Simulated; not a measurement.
# Al15P16, r2SCAN: a self-consistent calculation at fixed positions

Program: an electronic-structure code (development build), plane waves with its own PAW datasets. The cell is a crystal's, with a point defect. It was generated, and needn't be a real material.

## Input

Lengths are in Å, energies in eV and positions fractional. Keys for the starting density, mixing and convergence are left out.

```yaml
crystal:
  lattice:
    - [-5.43152348, 5.43152348, 5.43152348]
    - [5.43152348, -5.43152348, 5.43152348]
    - [5.43152348, 5.43152348, -5.43152348]
  atoms:
    - { symbol: Al, position: [0.0, 0.25, 0.75] }
    - { symbol: Al, position: [0.0, 0.5, 0.5] }
    - { symbol: Al, position: [0.0, 0.75, 0.25] }
    - { symbol: Al, position: [0.25, 0.0, 0.75] }
    - { symbol: Al, position: [0.25, 0.25, 0.5] }
    - { symbol: Al, position: [0.25, 0.5, 0.25] }
    - { symbol: Al, position: [0.25, 0.75, 0.0] }
    - { symbol: Al, position: [0.5, 0.0, 0.5] }
    - { symbol: Al, position: [0.5, 0.25, 0.25] }
    - { symbol: Al, position: [0.5, 0.5, 0.0] }
    - { symbol: Al, position: [0.5, 0.75, 0.75] }
    - { symbol: Al, position: [0.75, 0.0, 0.25] }
    - { symbol: Al, position: [0.75, 0.25, 0.0] }
    - { symbol: Al, position: [0.75, 0.5, 0.75] }
    - { symbol: Al, position: [0.75, 0.75, 0.5] }
    - { symbol: P, position: [0.251034609, 0.251034609, 0.251034609], spin: 0.25 }
    - { symbol: P, position: [0.25, 0.5, 0.0] }
    - { symbol: P, position: [0.25, 0.75, 0.75] }
    - { symbol: P, position: [0.25, 0.0, 0.5] }
    - { symbol: P, position: [0.5, 0.25, 0.0] }
    - { symbol: P, position: [0.5, 0.5, 0.75] }
    - { symbol: P, position: [0.5, 0.75, 0.5] }
    - { symbol: P, position: [0.5, 0.0, 0.25] }
    - { symbol: P, position: [0.75, 0.25, 0.75] }
    - { symbol: P, position: [0.75, 0.5, 0.5] }
    - { symbol: P, position: [0.75, 0.75, 0.25] }
    - { symbol: P, position: [0.748965391, 0.0, 0.0], spin: 0.25 }
    - { symbol: P, position: [0.0, 0.25, 0.5] }
    - { symbol: P, position: [0.0, 0.5, 0.25] }
    - { symbol: P, position: [0.0, 0.748965391, 0.0], spin: 0.25 }
    - { symbol: P, position: [0.0, 0.0, 0.748965391], spin: 0.25 }
kpoints:
  mp_grid: { grid: [3, 3, 3], shift: [0.0, 0.0, 0.0] }
magnetization:
  spin_polarized: true
scf:
  occupations: { method: gaussian, width: 0.0458 }
hamiltonian:
  pseudopotentials: { kind: paw }
  xc: r2scan
basis:
  ecutwfc: 500
total_charge: -2
```

## Result

- Free energy: -20260.4488 eV per cell, -653.5629 eV per atom (its zero depends on the PAW datasets)
- Energy extrapolated to zero smearing: -20260.4416 eV per cell
- Valence electrons: 127
- k-points at the start of the run: 4
- Spin: collinear
- Total spin moment of the cell: about 1.0 μB

Electrons near each atom are the smooth valence density's integral over a sphere (radii in Å: Al 1.40, P 1.39). The spheres may overlap, only waves up to 11 Å⁻¹ are summed, and the values aren't ionic charges. The spin moments are the program's own, from other spheres that don't overlap.

| Atom | Electrons | Spin moment, μB |
|---|---|---|
| Al 1 | 2.38 | 0.00 |
| Al 2 | 2.39 | 0.00 |
| Al 3 | 2.38 | 0.00 |
| Al 4 | 2.38 | 0.00 |
| Al 5 | 2.38 | 0.00 |
| Al 6 | 2.38 | 0.00 |
| Al 7 | 2.38 | 0.00 |
| Al 8 | 2.39 | 0.00 |
| Al 9 | 2.38 | 0.00 |
| Al 10 | 2.39 | 0.00 |
| Al 11 | 2.38 | 0.00 |
| Al 12 | 2.38 | 0.00 |
| Al 13 | 2.38 | 0.00 |
| Al 14 | 2.38 | 0.00 |
| Al 15 | 2.38 | 0.00 |
| P 16 | 4.65 | 0.10 |
| P 17 | 4.86 | 0.01 |
| P 18 | 4.86 | 0.01 |
| P 19 | 4.86 | 0.01 |
| P 20 | 4.86 | 0.01 |
| P 21 | 4.86 | 0.01 |
| P 22 | 4.86 | 0.01 |
| P 23 | 4.86 | 0.01 |
| P 24 | 4.86 | 0.01 |
| P 25 | 4.86 | 0.01 |
| P 26 | 4.86 | 0.01 |
| P 27 | 4.65 | 0.10 |
| P 28 | 4.86 | 0.01 |
| P 29 | 4.86 | 0.01 |
| P 30 | 4.65 | 0.10 |
| P 31 | 4.65 | 0.10 |

Long-wave Fourier components of the smooth valence density, as its integral over the cell times exp(-iG·r), in electrons:

| h k l | d, Å | Re | Im |
|---|---|---|---|
| 0 0 1 | 7.681 | -2.18 | 0.00 |
| 0 1 0 | 7.681 | -2.18 | 0.00 |
| 0 1 -1 | 7.681 | -2.18 | 0.00 |
| 1 0 0 | 7.681 | -2.18 | 0.00 |
| 1 0 -1 | 7.681 | -2.18 | 0.00 |
| 1 -1 0 | 7.681 | -2.18 | 0.00 |
| 1 1 -1 | 5.431 | -1.85 | 0.00 |
| 1 -1 1 | 5.431 | -1.85 | 0.00 |
| 1 -1 -1 | 5.431 | -1.85 | 0.00 |
| 0 1 1 | 4.435 | -1.32 | 0.19 |
| 0 1 -2 | 4.435 | -1.32 | 0.19 |
| 0 2 -1 | 4.435 | -1.32 | -0.19 |
| 1 0 1 | 4.435 | -1.32 | 0.19 |
| 1 0 -2 | 4.435 | -1.32 | 0.19 |

This state isn't known to be the ground state.
